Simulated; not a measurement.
# Pr6In2N2, PBE: a self-consistent calculation at fixed positions

Program: an electronic-structure code (development build), plane waves with its own PAW datasets. The cell matches entry 1533890 of the Crystallography Open Database, at 1.044 times its volume per atom.

## Input

Lengths are in Å, energies in eV and positions fractional. Keys for the starting density, mixing and convergence are left out.

```yaml
crystal:
  lattice:
    - [5.08116315, 0.0, 5.08116315]
    - [0.0, 5.08116315, 0.0]
    - [5.08116315, 0.0, -5.08116315]
  atoms:
    - { symbol: Pr, position: [0.25, 0.5, 0.25], spin: 2.0 }
    - { symbol: Pr, position: [0.75, 0.5, 0.75], spin: 2.0 }
    - { symbol: Pr, position: [0.25, 0.5, 0.75], spin: 2.0 }
    - { symbol: Pr, position: [0.75, 0.5, 0.25], spin: 2.0 }
    - { symbol: Pr, position: [0.0, 0.0, 0.5], spin: 2.0 }
    - { symbol: Pr, position: [0.5, 0.0, 0.0], spin: 2.0 }
    - { symbol: In, position: [0.0, 0.0, 0.0] }
    - { symbol: In, position: [0.5, 0.0, 0.5] }
    - { symbol: "N", position: [0.0, 0.5, 0.5] }
    - { symbol: "N", position: [0.5, 0.5, 0.0] }
kpoints:
  mp_grid: { grid: [3, 4, 3], shift: [0.0, 0.5, 0.0] }
magnetization:
  spin_polarized: true
scf:
  occupations: { method: fermi_dirac, width: 0.0147 }
hamiltonian:
  pseudopotentials: { kind: paw }
  xc: pbe
basis:
  ecutwfc: 420
```

## Result

- Free energy: -53579.0441 eV per cell, -5357.9044 eV per atom (its zero depends on the PAW datasets)
- Energy extrapolated to zero smearing: -53579.0386 eV per cell
- Valence electrons: 114
- k-points at the start of the run: 18 (the crystal's symmetry wasn't imposed)
- Spin: collinear
- Total spin moment of the cell: about 13.9 μB

Electrons near each atom are the smooth valence density's integral over a sphere (radii in Å: Pr 1.40, In 1.40, N 1.02). The spheres may overlap, only waves up to 11 Å⁻¹ are summed, and the values aren't ionic charges. The spin moments are the program's own, from other spheres that don't overlap.

| Atom | Electrons | Spin moment, μB |
|---|---|---|
| Pr 1 | 10.47 | 2.06 |
| Pr 2 | 10.47 | 2.06 |
| Pr 3 | 10.47 | 2.06 |
| Pr 4 | 10.47 | 2.06 |
| Pr 5 | 10.47 | 2.07 |
| Pr 6 | 10.47 | 2.07 |
| In 7 | 11.47 | -0.08 |
| In 8 | 11.47 | -0.08 |
| N 9 | 4.77 | -0.14 |
| N 10 | 4.77 | -0.14 |

Long-wave Fourier components of the smooth valence density, as its integral over the cell times exp(-iG·r), in electrons:

| h k l | d, Å | Re | Im |
|---|---|---|---|
| 0 1 0 | 5.081 | -6.40 | 0.00 |
| 1 0 1 | 5.081 | -6.41 | 0.00 |
| 1 0 -1 | 5.081 | -6.41 | 0.00 |
| 0 0 2 | 3.593 | 11.4 | 0.00 |
| 1 1 1 | 3.593 | 11.4 | 0.00 |
| 1 1 -1 | 3.593 | 11.4 | 0.00 |
| 1 -1 1 | 3.593 | 11.4 | 0.00 |
| 1 -1 -1 | 3.593 | 11.4 | 0.00 |
| 2 0 0 | 3.593 | 11.4 | 0.00 |
| 0 1 2 | 2.934 | 40.5 | 0.00 |
| 0 1 -2 | 2.934 | 40.5 | 0.00 |
| 2 1 0 | 2.934 | 40.5 | 0.00 |
| 2 -1 0 | 2.934 | 40.5 | 0.00 |
| 0 2 0 | 2.541 | 44.6 | 0.00 |

This state isn't known to be the ground state. An open f shell has many self-consistent states, and a run often ends in a higher one.
